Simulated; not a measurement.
# Au3, HSE06 with spin-orbit coupling: a self-consistent calculation at fixed positions

Program: an electronic-structure code (development build), plane waves with its own PAW datasets. The cell is a known structure type with other elements put in, then strained and with its atoms displaced. It was generated, and needn't be a real material.

## Input

Lengths are in Å, energies in eV and positions fractional. Keys for the starting density, mixing and convergence are left out.

```yaml
crystal:
  lattice:
    - [0.117377, 3.368019, 0.059549]
    - [3.584432, 0.117377, 0.066457]
    - [1.770208, 1.670389, -4.29914]
  atoms:
    - { symbol: Au, position: [0.051436, 0.984802, 0.066361] }
    - { symbol: Au, position: [0.211913, 0.261169, 0.34813] }
    - { symbol: Au, position: [0.607957, 0.684289, 0.691501] }
kpoints:
  mp_grid: { grid: [3, 3, 3], shift: [0, 0, 0] }
magnetization:
  noncollinear: true
  spin_orbit: true
scf:
  occupations: { method: fermi_dirac }
hamiltonian:
  pseudopotentials: { kind: paw_fr }
  xc: hse06
basis:
  ecutwfc: 420
```

## Result

The hybrid ran on the mesh above. Its free energy and density were then corrected to a 6×5×4 mesh, by adding the change that a PBE run showed between the two meshes.

- Free energy: -39494.3472 eV per cell, -13164.7824 eV per atom (its zero depends on the PAW datasets)
- Valence electrons: 57
- k-points at the start of the run: 14
- Spin: spinor wavefunctions, with every site's spin moment under 0.01 μB

Electrons near each atom are the smooth valence density's integral over a sphere (radii in Å: Au 1.40). The spheres may overlap, only waves up to 11 Å⁻¹ are summed, and the values aren't ionic charges.

| Atom | Electrons |
|---|---|
| Au 1 | 18.32 |
| Au 2 | 18.33 |
| Au 3 | 17.91 |

Long-wave Fourier components of the smooth valence density, as its integral over the cell times exp(-iG·r), in electrons:

| h k l | d, Å | Re | Im |
|---|---|---|---|
| 0 0 1 | 4.358 | -0.35 | -4.29 |
| 0 1 0 | 3.350 | 6.73 | 0.19 |
| 0 1 1 | 3.268 | -6.75 | -4.86 |
| 1 0 0 | 3.171 | 4.98 | -8.12 |
| 1 0 1 | 3.102 | -6.01 | -15.2 |
| 1 1 1 | 2.535 | 21.9 | 3.96 |
| 1 -1 0 | 2.372 | 25.0 | 3.27 |
| 0 1 -1 | 2.295 | 23.7 | 9.17 |
| 1 1 0 | 2.240 | -2.32 | -11.5 |
| 1 0 -1 | 2.234 | 21.1 | 11.3 |
| 0 1 2 | 2.217 | 21.7 | -6.80 |
| 0 0 2 | 2.179 | -3.30 | -3.83 |
| 1 0 2 | 2.164 | 17.9 | -2.49 |
| 1 1 2 | 2.146 | 4.15 | -6.82 |

This state isn't known to be the ground state.
